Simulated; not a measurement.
# IrPd, a composed functional: a self-consistent calculation at fixed positions

Program: an electronic-structure code (development build), plane waves with its own PAW datasets. The cell is a known structure type with other elements put in, at an estimated volume. It was generated, and needn't be a real material.

## Input

Lengths are in Å, energies in eV and positions fractional. Keys for the starting density, mixing and convergence are left out.

```yaml
crystal:
  lattice:
    - [0.0, 2.446134, 2.446134]
    - [2.446134, 0.0, 2.446134]
    - [2.446134, 2.446134, 0.0]
  atoms:
    - { symbol: Ir, position: [0.0, 0.0, 0.0] }
    - { symbol: Pd, position: [0.5, 0.5, 0.5] }
kpoints:
  mp_grid: { grid: [6, 6, 6], shift: [0.0, 0.0, 0.0] }
magnetization:
  spin_polarized: false
scf:
  occupations: { method: fermi_dirac }
  lower_state_search: "off"
hamiltonian:
  pseudopotentials: { kind: paw }
  xc:
    exchange: { pbe: { weight: 1.0, kappa: 0.597, mu: 0.2023 } }
    correlation: pbe
basis:
  ecutwfc: 420
```

## Result

- Free energy: -18854.0658 eV per cell, -9427.0329 eV per atom (its zero depends on the PAW datasets)
- Energy extrapolated to zero smearing: -18854.0208 eV per cell
- Valence electrons: 35
- k-points at the start of the run: 16
- Spin: not polarised

Electrons near each atom are the smooth valence density's integral over a sphere (radii in Å: Ir 1.40, Pd 1.40). The spheres may overlap, only waves up to 11 Å⁻¹ are summed, and the values aren't ionic charges.

| Atom | Electrons |
|---|---|
| Ir 1 | 16.30 |
| Pd 2 | 17.97 |

Long-wave Fourier components of the smooth valence density, as its integral over the cell times exp(-iG·r), in electrons:

| h k l | d, Å | Re | Im |
|---|---|---|---|
| 0 0 1 | 2.825 | -1.67 | 0.00 |
| 0 1 0 | 2.825 | -1.67 | 0.00 |
| 1 0 0 | 2.825 | -1.67 | 0.00 |
| 1 1 1 | 2.825 | -1.67 | 0.00 |
| 0 1 1 | 2.446 | 17.4 | 0.00 |
| 1 0 1 | 2.446 | 17.4 | 0.00 |
| 1 1 0 | 2.446 | 17.4 | 0.00 |
| 0 1 -1 | 1.730 | 9.99 | 0.00 |
| 1 0 -1 | 1.730 | 9.99 | 0.00 |
| 1 1 2 | 1.730 | 9.99 | 0.00 |
| 1 2 1 | 1.730 | 9.99 | 0.00 |
| 1 -1 0 | 1.730 | 9.99 | 0.00 |
| 2 1 1 | 1.730 | 9.99 | 0.00 |
| 0 1 2 | 1.475 | -1.27 | 0.00 |

This state isn't known to be the ground state.
